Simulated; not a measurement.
# Sb8Nd4Ni7, PBE: a self-consistent calculation at fixed positions

Program: an electronic-structure code (development build), plane waves with its own PAW datasets. The cell is a crystal's, with a point defect. It was generated, and needn't be a real material.

## Input

Lengths are in Å, energies in eV and positions fractional. Keys for the starting density, mixing and convergence are left out.

```yaml
crystal:
  lattice:
    - [-2.072536, 2.090439, 4.844361]
    - [6.315061, 2.143325, 4.863686]
    - [2.125422, 6.374582, -4.866206]
  atoms:
    - { symbol: Sb, position: [0.878211, 0.186341, 0.320635] }
    - { symbol: Sb, position: [0.366976, 0.689762, 0.317159] }
    - { symbol: Sb, position: [0.381512, 0.185829, 0.817183] }
    - { symbol: Sb, position: [0.886962, 0.685718, 0.815811] }
    - { symbol: Sb, position: [0.124515, 0.311528, 0.19111] }
    - { symbol: Sb, position: [0.627304, 0.817981, 0.194491] }
    - { symbol: Sb, position: [0.615151, 0.321141, 0.690569] }
    - { symbol: Sb, position: [0.132998, 0.816809, 0.684516] }
    - { symbol: Nd, position: [0.00672, 0.995253, 0.009898] }
    - { symbol: Nd, position: [0.503751, 0.508097, 0.0011] }
    - { symbol: Nd, position: [0.51009, 0.99647, 0.506095] }
    - { symbol: Nd, position: [0.995361, 0.500744, 0.496236] }
    - { symbol: Ni, position: [0.997516, 0.124012, 0.630217] }
    - { symbol: Ni, position: [0.500941, 0.629106, 0.631031] }
    - { symbol: Ni, position: [0.496352, 0.125808, 0.128018] }
    - { symbol: Ni, position: [0.98896, 0.624332, 0.129312] }
    - { symbol: Ni, position: [0.990967, 0.373013, 0.872162] }
    - { symbol: Ni, position: [0.505517, 0.879409, 0.876567] }
    - { symbol: Ni, position: [0.499529, 0.37696, 0.373964] }
kpoints:
  mp_grid: { grid: [4, 3, 3], shift: [0.5, 0.5, 0.0] }
magnetization:
  spin_polarized: false
scf:
  occupations: { method: gaussian, width: 0.0112 }
  lower_state_search: "off"
hamiltonian:
  pseudopotentials: { kind: paw }
  xc: pbe
basis:
  ecutwfc: 420
```

## Result

- Free energy: -122076.5820 eV per cell, -6425.0833 eV per atom (its zero depends on the PAW datasets)
- Energy extrapolated to zero smearing: -122076.5785 eV per cell
- Valence electrons: 302
- k-points at the start of the run: 18
- Spin: not polarised

Electrons near each atom are the smooth valence density's integral over a sphere (radii in Å: Sb 1.40, Nd 1.40, Ni 1.38). The spheres may overlap, only waves up to 11 Å⁻¹ are summed, and the values aren't ionic charges.

| Atom | Electrons |
|---|---|
| Sb 1 | 13.64 |
| Sb 2 | 13.60 |
| Sb 3 | 13.74 |
| Sb 4 | 13.69 |
| Sb 5 | 13.72 |
| Sb 6 | 13.63 |
| Sb 7 | 13.74 |
| Sb 8 | 13.65 |
| Nd 9 | 11.62 |
| Nd 10 | 11.62 |
| Nd 11 | 11.62 |
| Nd 12 | 11.63 |
| Ni 13 | 18.08 |
| Ni 14 | 18.15 |
| Ni 15 | 18.10 |
| Ni 16 | 18.09 |
| Ni 17 | 18.07 |
| Ni 18 | 18.07 |
| Ni 19 | 18.08 |

Long-wave Fourier components of the smooth valence density, as its integral over the cell times exp(-iG·r), in electrons:

| h k l | d, Å | Re | Im |
|---|---|---|---|
| 0 0 1 | 7.774 | 11.2 | 11.6 |
| 0 1 0 | 7.713 | -11.1 | -10.8 |
| 0 1 1 | 5.995 | 0.53 | 15.6 |
| 1 1 0 | 5.129 | -11.7 | -12.6 |
| 1 0 -1 | 5.113 | 10.9 | -8.60 |
| 0 1 -1 | 5.071 | 15.9 | -0.37 |
| 1 0 0 | 5.039 | -16.1 | 1.59 |
| 1 1 -1 | 4.855 | -73.0 | -3.10 |
| 0 0 2 | 3.887 | -28.9 | -13.5 |
| 1 1 1 | 3.872 | -25.4 | 16.4 |
| 0 2 0 | 3.856 | -23.8 | -13.8 |
| 1 -1 -1 | 3.843 | -23.8 | -16.7 |
| 1 0 -2 | 3.773 | 0.98 | 15.4 |
| 1 2 0 | 3.772 | -1.65 | -13.4 |

This state isn't known to be the ground state.
